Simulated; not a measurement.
# Yb2Ru2AlC, a composed functional: a self-consistent calculation at fixed positions

Program: an electronic-structure code (development build), plane waves with its own PAW datasets. The cell is a known structure type with other elements put in, at an estimated volume. It was generated, and needn't be a real material.

## Input

Lengths are in Å, energies in eV and positions fractional. Keys for the starting density, mixing and convergence are left out.

```yaml
crystal:
  lattice:
    - [-1.987759, 2.943943, 4.257626]
    - [3.975517, 0.0, 0.0]
    - [1.987759, 2.943943, -4.257626]
  atoms:
    - { symbol: Yb, position: [0.19019, 0.69019, 0.80981] }
    - { symbol: Yb, position: [0.80981, 0.30981, 0.19019] }
    - { symbol: Ru, position: [0.29263, 0.0, 0.29263] }
    - { symbol: Ru, position: [0.70737, 0.0, 0.70737] }
    - { symbol: Al, position: [0.5, 0.5, 0.5] }
    - { symbol: C, position: [0.0, 0.0, 0.0] }
kpoints:
  mp_grid: { grid: [2, 3, 2], shift: [0, 0, 0] }
magnetization:
  spin_polarized: false
scf:
  occupations: { method: fermi_dirac }
hamiltonian:
  pseudopotentials: { kind: paw }
  xc: { preset: r2scan0, exx: 0.187 }
basis:
  ecutwfc: 500
```

## Result

The hybrid ran on the mesh above. Its free energy and density were then corrected to a 4×5×4 mesh, by adding the change that an r2SCAN run showed between the two meshes.

- Free energy: -40174.3801 eV per cell, -6695.7300 eV per atom (its zero depends on the PAW datasets)
- Valence electrons: 87
- k-points at the start of the run: 6
- Spin: not polarised

Electrons near each atom are the smooth valence density's integral over a sphere (radii in Å: Yb 1.40, Ru 1.40, Al 1.40, C 1.06). The spheres may overlap, only waves up to 11 Å⁻¹ are summed, and the values aren't ionic charges.

| Atom | Electrons |
|---|---|
| Yb 1 | 22.22 |
| Yb 2 | 22.22 |
| Ru 3 | 16.18 |
| Ru 4 | 16.18 |
| Al 5 | 2.92 |
| C 6 | 4.59 |

Long-wave Fourier components of the smooth valence density, as its integral over the cell times exp(-iG·r), in electrons:

| h k l | d, Å | Re | Im |
|---|---|---|---|
| 0 0 1 | 4.843 | 9.58 | 0.00 |
| 1 0 0 | 4.843 | 9.58 | 0.00 |
| 1 0 -1 | 4.258 | 0.86 | 0.00 |
| 1 -1 -1 | 3.602 | 11.0 | 0.00 |
| 0 1 0 | 3.602 | 11.0 | 0.00 |
| 0 1 1 | 3.295 | -37.1 | 0.00 |
| 1 -1 0 | 3.295 | -37.1 | 0.00 |
| 1 0 1 | 2.944 | 18.9 | 0.00 |
| 0 1 -1 | 2.606 | 19.9 | 0.00 |
| 1 1 0 | 2.606 | 19.9 | 0.00 |
| 1 -1 -2 | 2.606 | 19.9 | 0.00 |
| 2 -1 -1 | 2.606 | 19.9 | 0.00 |
| 1 0 -2 | 2.557 | -29.5 | 0.00 |
| 2 0 -1 | 2.557 | -29.5 | 0.00 |

This state isn't known to be the ground state.
